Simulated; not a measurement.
# In10W2, r2SCAN: a self-consistent calculation at fixed positions

Program: an electronic-structure code (development build), plane waves with its own PAW datasets. The cell is a known structure type with other elements put in, then strained and with its atoms displaced. It was generated, and needn't be a real material.

## Input

Lengths are in Å, energies in eV and positions fractional. Keys for the starting density, mixing and convergence are left out.

```yaml
crystal:
  lattice:
    - [5.915898, -0.062043, 0.049977]
    - [-3.01168, 5.173373, 0.032269]
    - [0.090145, 0.119254, 10.774405]
  atoms:
    - { symbol: In, position: [0.323007, 0.335923, 0.243004] }
    - { symbol: In, position: [0.00368, 0.325347, 0.751235] }
    - { symbol: In, position: [0.659902, 0.014091, 0.24228] }
    - { symbol: In, position: [0.675717, 0.67553, 0.752003] }
    - { symbol: In, position: [0.990181, 0.65993, 0.254439] }
    - { symbol: In, position: [0.328509, 0.996945, 0.758952] }
    - { symbol: In, position: [0.006132, 0.002117, 0.002562] }
    - { symbol: In, position: [0.011415, 0.001585, 0.497438] }
    - { symbol: W, position: [0.334293, 0.659649, 0.503992] }
    - { symbol: W, position: [0.664521, 0.329854, 0.99512] }
    - { symbol: In, position: [0.337194, 0.661625, 0.00265] }
    - { symbol: In, position: [0.665252, 0.326928, 0.503665] }
kpoints:
  mp_grid: { grid: [4, 4, 2], shift: [0.0, 0.5, 0.5] }
magnetization:
  spin_polarized: false
scf:
  occupations: { method: fermi_dirac, width: 0.0302 }
  lower_state_search: "off"
hamiltonian:
  pseudopotentials: { kind: paw }
  xc: r2scan
basis:
  ecutwfc: 500
```

## Result

- Free energy: -76904.7543 eV per cell, -6408.7295 eV per atom (its zero depends on the PAW datasets)
- Energy extrapolated to zero smearing: -76904.7426 eV per cell
- Valence electrons: 158
- k-points at the start of the run: 16
- Spin: not polarised

Electrons near each atom are the smooth valence density's integral over a sphere (radii in Å: In 1.40, W 1.40). The spheres may overlap, only waves up to 11 Å⁻¹ are summed, and the values aren't ionic charges.

| Atom | Electrons |
|---|---|
| In 1 | 11.32 |
| In 2 | 11.32 |
| In 3 | 11.32 |
| In 4 | 11.32 |
| In 5 | 11.32 |
| In 6 | 11.32 |
| In 7 | 11.31 |
| In 8 | 11.30 |
| W 9 | 11.81 |
| W 10 | 11.84 |
| In 11 | 11.32 |
| In 12 | 11.30 |

Long-wave Fourier components of the smooth valence density, as its integral over the cell times exp(-iG·r), in electrons:

| h k l | d, Å | Re | Im |
|---|---|---|---|
| 0 0 1 | 10.771 | 1.74 | 0.43 |
| 0 0 2 | 5.386 | 1.39 | -0.46 |
| 1 -1 0 | 5.174 | -0.14 | 0.12 |
| 0 1 0 | 5.141 | -0.24 | -1.83 |
| 1 0 0 | 5.080 | -0.04 | -1.12 |
| 0 1 1 | 4.680 | 0.02 | -0.40 |
| 1 -1 1 | 4.671 | 0.40 | 0.83 |
| 1 -1 -1 | 4.657 | 0.26 | -1.27 |
| 1 0 1 | 4.641 | -1.40 | 0.65 |
| 0 1 -1 | 4.599 | 1.68 | -1.98 |
| 1 0 -1 | 4.550 | -0.94 | 0.73 |
| 0 1 2 | 3.761 | -0.95 | 0.31 |
| 1 0 2 | 3.744 | -1.54 | 0.21 |
| 1 -1 2 | 3.738 | 3.34 | -0.95 |

This state isn't known to be the ground state.
